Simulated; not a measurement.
# Ba6Sn2O2As, PBE: a self-consistent calculation at fixed positions

Program: an electronic-structure code (development build), plane waves with its own PAW datasets. The cell is a crystal's, with a point defect. It was generated, and needn't be a real material.

## Input

Lengths are in Å, energies in eV and positions fractional. Keys for the starting density, mixing and convergence are left out.

```yaml
crystal:
  lattice:
    - [0.289766, 8.253274, 0.062179]
    - [8.075649, 0.289766, 0.004617]
    - [4.179443, 4.227551, -5.338921]
  atoms:
    - { symbol: Ba, position: [0.228622, 0.232677, 0.527133] }
    - { symbol: Ba, position: [0.793599, 0.794568, 0.474884] }
    - { symbol: Ba, position: [0.311115, 0.293445, 0.939419] }
    - { symbol: Ba, position: [0.213776, 0.706111, 0.021471] }
    - { symbol: Ba, position: [0.707195, 0.663832, 0.06172] }
    - { symbol: Ba, position: [0.793877, 0.25394, 0.970008] }
    - { symbol: Sn, position: [0.252535, 0.695432, 0.532092] }
    - { symbol: Sn, position: [0.713425, 0.25447, 0.545921] }
    - { symbol: O, position: [0.060562, 0.003698, 0.994885] }
    - { symbol: O, position: [0.463268, 0.476226, 0.019153] }
    - { symbol: As, position: [0.534543, 0.963494, 0.012908] }
kpoints:
  mp_grid: { grid: [3, 3, 4], shift: [0.5, 0.5, 0.5] }
magnetization:
  spin_polarized: true
scf:
  occupations: { method: gaussian, width: 0.0258 }
hamiltonian:
  pseudopotentials: { kind: paw }
  xc: pbe
total_charge: -1
basis:
  ecutwfc: 420
```

## Result

- Free energy: -53735.1474 eV per cell, -4885.0134 eV per atom (its zero depends on the PAW datasets)
- Energy extrapolated to zero smearing: -53735.1472 eV per cell
- Valence electrons: 116
- k-points at the start of the run: 18
- Spin: collinear, with every site's spin moment under 0.01 μB

Electrons near each atom are the smooth valence density's integral over a sphere (radii in Å: Ba 1.40, Sn 1.40, O 0.95, As 1.40). The spheres may overlap, only waves up to 11 Å⁻¹ are summed, and the values aren't ionic charges.

| Atom | Electrons |
|---|---|
| Ba 1 | 7.43 |
| Ba 2 | 7.40 |
| Ba 3 | 7.49 |
| Ba 4 | 7.43 |
| Ba 5 | 7.52 |
| Ba 6 | 7.44 |
| Sn 7 | 12.24 |
| Sn 8 | 12.30 |
| O 9 | 5.59 |
| O 10 | 5.58 |
| As 11 | 14.34 |

Long-wave Fourier components of the smooth valence density, as its integral over the cell times exp(-iG·r), in electrons:

| h k l | d, Å | Re | Im |
|---|---|---|---|
| 1 0 0 | 6.587 | -14.7 | -0.93 |
| 1 0 1 | 6.488 | -9.81 | 1.14 |
| 0 1 0 | 6.449 | 3.51 | 0.02 |
| 0 1 1 | 6.447 | 18.5 | 1.43 |
| 1 1 1 | 5.977 | -12.5 | -1.62 |
| 1 -1 0 | 5.567 | -9.73 | 5.01 |
| 0 0 1 | 5.372 | 14.3 | 4.50 |
| 2 0 1 | 4.118 | 29.3 | -8.41 |
| 0 2 1 | 4.030 | 30.8 | -0.60 |
| 1 1 0 | 4.019 | 9.66 | 6.90 |
| 1 1 2 | 3.972 | 7.56 | -1.15 |
| 1 -1 -1 | 3.886 | 7.34 | 6.61 |
| 1 -1 1 | 3.846 | 7.38 | -2.01 |
| 2 1 1 | 3.580 | 23.9 | -9.44 |

This state isn't known to be the ground state.
